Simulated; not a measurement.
# Be2Cu2, r2SCAN: a self-consistent calculation at fixed positions

Program: an electronic-structure code (development build), plane waves with its own PAW datasets. The cell is strained, with displaced atoms. It was generated, and needn't be a real material.

## Input

Lengths are in Å, energies in eV and positions fractional. Keys for the starting density, mixing and convergence are left out.

```yaml
crystal:
  lattice:
    - [5.290174, -0.000476, -2.0e-05]
    - [-0.000238, 2.652535, 0.008072]
    - [-1.0e-05, 0.008072, 2.659306]
  atoms:
    - { symbol: Be, position: [0.014831, 0.981611, 0.944648] }
    - { symbol: Be, position: [0.487975, 0.054566, 0.992169] }
    - { symbol: Cu, position: [0.236736, 0.59159, 0.525859] }
    - { symbol: Cu, position: [0.751632, 0.623842, 0.525308] }
kpoints:
  mp_grid: { grid: [4, 7, 7], shift: [0.5, 0.5, 0.5] }
magnetization:
  spin_polarized: false
scf:
  occupations: { method: cold, width: 0.0431 }
  lower_state_search: "off"
hamiltonian:
  pseudopotentials: { kind: paw }
  xc: r2scan
basis:
  ecutwfc: 500
```

## Result

- Free energy: -13448.8007 eV per cell, -3362.2002 eV per atom (its zero depends on the PAW datasets)
- Energy extrapolated to zero smearing: -13448.8006 eV per cell
- Valence electrons: 42
- k-points at the start of the run: 98
- Spin: not polarised

Electrons near each atom are the smooth valence density's integral over a sphere (radii in Å: Be 1.31, Cu 1.40). The spheres may overlap, only waves up to 11 Å⁻¹ are summed, and the values aren't ionic charges.

| Atom | Electrons |
|---|---|
| Be 1 | 2.75 |
| Be 2 | 2.27 |
| Cu 3 | 19.32 |
| Cu 4 | 19.13 |

Long-wave Fourier components of the smooth valence density, as the integral over the cell of the density times exp(-iG·r), in electrons:

| h k l | d, Å | Re | Im |
|---|---|---|---|
| 1 0 0 | 5.290 | 1.63 | -0.18 |
| 0 0 1 | 2.659 | -26.3 | 4.63 |
| 0 1 0 | 2.652 | -20.4 | 17.1 |
| 2 0 0 | 2.645 | -26.4 | -2.02 |
| 1 0 -1 | 2.376 | -1.26 | -0.39 |
| 1 0 1 | 2.376 | -1.15 | 0.18 |
| 1 -1 0 | 2.371 | 1.08 | 0.72 |
| 1 1 0 | 2.371 | -3.02 | 2.35 |
| 0 1 1 | 1.884 | 14.3 | -15.9 |
| 2 0 -1 | 1.875 | 20.7 | 4.94 |
| 2 0 1 | 1.875 | 21.2 | -1.87 |
| 2 -1 0 | 1.873 | 15.6 | 14.6 |
| 2 1 0 | 1.873 | 17.3 | -11.9 |
| 0 1 -1 | 1.872 | 18.5 | -10.5 |

This state isn't known to be the ground state.
